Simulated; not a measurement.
# Y4Se12Ag4Ba4, a composed functional: a self-consistent calculation at fixed positions

Program: an electronic-structure code (development build), plane waves with its own PAW datasets. The cell is a slab in vacuum. It was generated, and needn't be a real material.

## Input

Lengths are in Å, energies in eV and positions fractional. Keys for the starting density, mixing and convergence are left out.

```yaml
crystal:
  lattice:
    - [9.125094, 0.0, 0.0]
    - [-0.30341, -10.378328, 0.0]
    - [0.0, 0.0, 18.5362]
  atoms:
    - { symbol: "Y", position: [0.758551, 0.980938, 0.132551] }
    - { symbol: "Y", position: [0.457652, 0.970325, 0.295384] }
    - { symbol: "Y", position: [0.75105, 0.492919, 0.134939] }
    - { symbol: "Y", position: [0.467389, 0.46164, 0.298652] }
    - { symbol: Se, position: [0.456369, 0.929557, 0.149891] }
    - { symbol: Se, position: [0.175412, 0.916868, 0.309793] }
    - { symbol: Se, position: [0.063909, 0.438199, 0.124036] }
    - { symbol: Se, position: [0.76176, 0.429174, 0.285134] }
    - { symbol: Se, position: [0.059591, 0.036626, 0.122265] }
    - { symbol: Se, position: [0.764351, 0.01956, 0.284433] }
    - { symbol: Se, position: [0.46315, 0.535042, 0.151131] }
    - { symbol: Se, position: [0.165436, 0.520373, 0.314475] }
    - { symbol: Ag, position: [0.871861, 0.748202, 0.043864] }
    - { symbol: Ag, position: [0.574769, 0.7332, 0.210345] }
    - { symbol: Ag, position: [0.943968, 0.247555, 0.072374] }
    - { symbol: Ag, position: [0.634773, 0.230098, 0.232576] }
    - { symbol: Se, position: [0.66009, 0.237637, 0.094877] }
    - { symbol: Se, position: [0.38149, 0.221243, 0.26507] }
    - { symbol: Se, position: [0.136438, 0.761714, 0.013974] }
    - { symbol: Se, position: [0.851163, 0.735292, 0.175533] }
    - { symbol: Ba, position: [0.472823, 0.754194, 0.010073] }
    - { symbol: Ba, position: [0.17648, 0.732476, 0.178987] }
    - { symbol: Ba, position: [0.334729, 0.243231, 0.095731] }
    - { symbol: Ba, position: [0.029572, 0.219998, 0.258619] }
kpoints:
  mp_grid: { grid: [2, 2, 1], shift: [0.0, 0.5, 0.0] }
magnetization:
  spin_polarized: false
scf:
  occupations: { method: methfessel_paxton, width: 0.26 }
  lower_state_search: "off"
hamiltonian:
  pseudopotentials: { kind: paw }
  xc: { exchange: r2scan, correlation: pbe }
basis:
  ecutwfc: 500
```

## Result

- Free energy: -135468.3908 eV per cell, -5644.5163 eV per atom (its zero depends on the PAW datasets)
- Energy extrapolated to zero smearing: -135468.3993 eV per cell
- Valence electrons: 352
- k-points at the start of the run: 2
- Spin: not polarised

Electrons near each atom are the smooth valence density's integral over a sphere (radii in Å: Y 1.40, Se 1.40, Ag 1.40, Ba 1.40). The spheres may overlap, only waves up to 11 Å⁻¹ are summed, and the values aren't ionic charges.

| Atom | Electrons |
|---|---|
| Y 1 | 8.79 |
| Y 2 | 8.86 |
| Y 3 | 8.82 |
| Y 4 | 8.81 |
| Se 5 | 15.24 |
| Se 6 | 15.07 |
| Se 7 | 15.16 |
| Se 8 | 15.16 |
| Se 9 | 15.12 |
| Se 10 | 15.11 |
| Se 11 | 15.25 |
| Se 12 | 14.95 |
| Ag 13 | 18.12 |
| Ag 14 | 18.16 |
| Ag 15 | 18.16 |
| Ag 16 | 18.33 |
| Se 17 | 15.26 |
| Se 18 | 15.34 |
| Se 19 | 15.08 |
| Se 20 | 15.28 |
| Ba 21 | 7.34 |
| Ba 22 | 7.40 |
| Ba 23 | 7.37 |
| Ba 24 | 7.36 |

Long-wave Fourier components of the smooth valence density, as its integral over the cell times exp(-iG·r), in electrons:

| h k l | d, Å | Re | Im |
|---|---|---|---|
| 0 0 1 | 18.536 | 127 | -259 |
| 0 1 0 | 10.378 | 4.53 | 2.38 |
| 0 0 2 | 9.268 | -90.2 | -112 |
| 1 0 0 | 9.121 | -0.72 | 25.0 |
| 0 1 1 | 9.056 | -12.5 | 15.3 |
| 0 1 -1 | 9.056 | 17.1 | 21.0 |
| 1 0 1 | 8.184 | 44.7 | 41.5 |
| 1 0 -1 | 8.184 | 0.19 | 1.43 |
| 1 -1 0 | 6.953 | -16.6 | -8.26 |
| 0 1 2 | 6.913 | 0.95 | 25.8 |
| 0 1 -2 | 6.913 | -3.11 | 26.4 |
| 1 1 0 | 6.754 | 15.3 | 8.12 |
| 1 -1 1 | 6.510 | -4.73 | 9.55 |
| 1 -1 -1 | 6.510 | 3.27 | -8.65 |

This state isn't known to be the ground state.
